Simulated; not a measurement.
# PdNb2, PBE: a self-consistent calculation at fixed positions

Program: an electronic-structure code (development build), plane waves with its own PAW datasets. The cell is a known structure type with other elements put in, then strained and with its atoms displaced. It was generated, and needn't be a real material.

## Input

Lengths are in Å, energies in eV and positions fractional. Keys for the starting density, mixing and convergence are left out.

```yaml
crystal:
  lattice:
    - [0.04364, 3.057457, 3.071534]
    - [3.095393, 0.041038, 3.074136]
    - [3.066899, 3.031565, 0.069531]
  atoms:
    - { symbol: Pd, position: [0.974247, 0.991094, 0.003907] }
    - { symbol: Nb, position: [0.244332, 0.250764, 0.2825] }
    - { symbol: Nb, position: [0.725905, 0.791669, 0.73055] }
kpoints:
  mp_grid: { grid: [5, 5, 5], shift: [0.0, 0.5, 0.0] }
magnetization:
  spin_polarized: false
scf:
  occupations: { method: fermi_dirac }
  lower_state_search: "off"
hamiltonian:
  pseudopotentials: { kind: paw }
  xc: pbe
basis:
  ecutwfc: 420
```

## Result

- Free energy: -16075.5564 eV per cell, -5358.5188 eV per atom (its zero depends on the PAW datasets)
- Energy extrapolated to zero smearing: -16075.4900 eV per cell
- Valence electrons: 44
- k-points at the start of the run: 63
- Spin: not polarised

Electrons near each atom are the smooth valence density's integral over a sphere (radii in Å: Pd 1.40, Nb 1.40). The spheres may overlap, only waves up to 11 Å⁻¹ are summed, and the values aren't ionic charges.

| Atom | Electrons |
|---|---|
| Pd 1 | 17.90 |
| Nb 2 | 11.46 |
| Nb 3 | 11.44 |

Long-wave Fourier components of the smooth valence density, as its integral over the cell times exp(-iG·r), in electrons:

| h k l | d, Å | Re | Im |
|---|---|---|---|
| 1 1 1 | 3.570 | 14.3 | 2.41 |
| 0 1 0 | 3.506 | 15.0 | 0.46 |
| 1 0 0 | 3.503 | 11.8 | 2.00 |
| 0 0 1 | 3.463 | 10.2 | -0.21 |
| 0 1 1 | 3.059 | -1.81 | 2.79 |
| 1 1 0 | 3.037 | -2.21 | 3.10 |
| 1 0 1 | 3.023 | -1.68 | 0.91 |
| 1 2 1 | 2.181 | 16.6 | 0.18 |
| 2 1 1 | 2.167 | 16.2 | 2.96 |
| 1 1 2 | 2.155 | 16.2 | 0.37 |
| 1 -1 0 | 2.145 | 16.2 | 2.73 |
| 1 0 -1 | 2.130 | 16.1 | 2.60 |
| 0 1 -1 | 2.119 | 15.8 | -0.09 |
| 1 2 2 | 1.859 | 5.44 | 1.67 |

This state isn't known to be the ground state.
